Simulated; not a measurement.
# Nb2Ag4, a composed functional: a self-consistent calculation at fixed positions

Program: an electronic-structure code (development build), plane waves with its own PAW datasets. The cell is a known structure type with other elements put in, at an estimated volume. It was generated, and needn't be a real material.

## Input

Lengths are in Å, energies in eV and positions fractional. Keys for the starting density, mixing and convergence are left out.

```yaml
crystal:
  lattice:
    - [3.216635, 0.0, 0.0]
    - [-1.608318, 2.785688, 0.0]
    - [0.0, 0.0, 11.718944]
  atoms:
    - { symbol: Nb, position: [0.0, 0.0, 0.25] }
    - { symbol: Nb, position: [0.0, 0.0, 0.75] }
    - { symbol: Ag, position: [0.3333, 0.6667, 0.384] }
    - { symbol: Ag, position: [0.6666, 0.3333, 0.884] }
    - { symbol: Ag, position: [0.3333, 0.6667, 0.116] }
    - { symbol: Ag, position: [0.6667, 0.3334, 0.616] }
kpoints:
  mp_grid: { grid: [6, 6, 2], shift: [0.0, 0.0, 0.0] }
magnetization:
  spin_polarized: false
scf:
  occupations: { method: fermi_dirac }
  lower_state_search: "off"
hamiltonian:
  pseudopotentials: { kind: paw }
  xc:
    exchange: { pbe: { weight: 1.0, kappa: 1.173, mu: 0.1158 } }
    correlation: lyp
basis:
  ecutwfc: 420
```

## Result

- Free energy: -38975.6314 eV per cell, -6495.9386 eV per atom (its zero depends on the PAW datasets)
- Energy extrapolated to zero smearing: -38975.5554 eV per cell
- Valence electrons: 102
- k-points at the start of the run: 26
- Spin: not polarised

Electrons near each atom are the smooth valence density's integral over a sphere (radii in Å: Nb 1.40, Ag 1.40). The spheres may overlap, only waves up to 11 Å⁻¹ are summed, and the values aren't ionic charges.

| Atom | Electrons |
|---|---|
| Nb 1 | 11.99 |
| Nb 2 | 11.99 |
| Ag 3 | 18.50 |
| Ag 4 | 18.50 |
| Ag 5 | 18.50 |
| Ag 6 | 18.50 |

Long-wave Fourier components of the smooth valence density, as its integral over the cell times exp(-iG·r), in electrons:

| h k l | d, Å | Re | Im |
|---|---|---|---|
| 0 0 2 | 5.859 | -14.0 | 0.00 |
| 0 0 4 | 2.930 | -34.9 | 0.00 |
| 1 -1 0 | 2.786 | -11.3 | -0.01 |
| 0 1 0 | 2.786 | -11.3 | 0.00 |
| 1 0 0 | 2.786 | -11.3 | 0.00 |
| 1 -1 1 | 2.710 | 26.8 | 0.01 |
| 1 -1 -1 | 2.710 | -26.8 | -0.01 |
| 0 1 1 | 2.710 | 26.8 | -0.01 |
| 0 1 -1 | 2.710 | -26.8 | 0.00 |
| 1 0 1 | 2.710 | -26.8 | -0.01 |
| 1 0 -1 | 2.710 | 26.8 | 0.00 |
| 1 -1 2 | 2.516 | -13.2 | 0.00 |
| 1 -1 -2 | 2.516 | -13.2 | 0.00 |
| 0 1 2 | 2.516 | -13.2 | 0.01 |

This state isn't known to be the ground state.
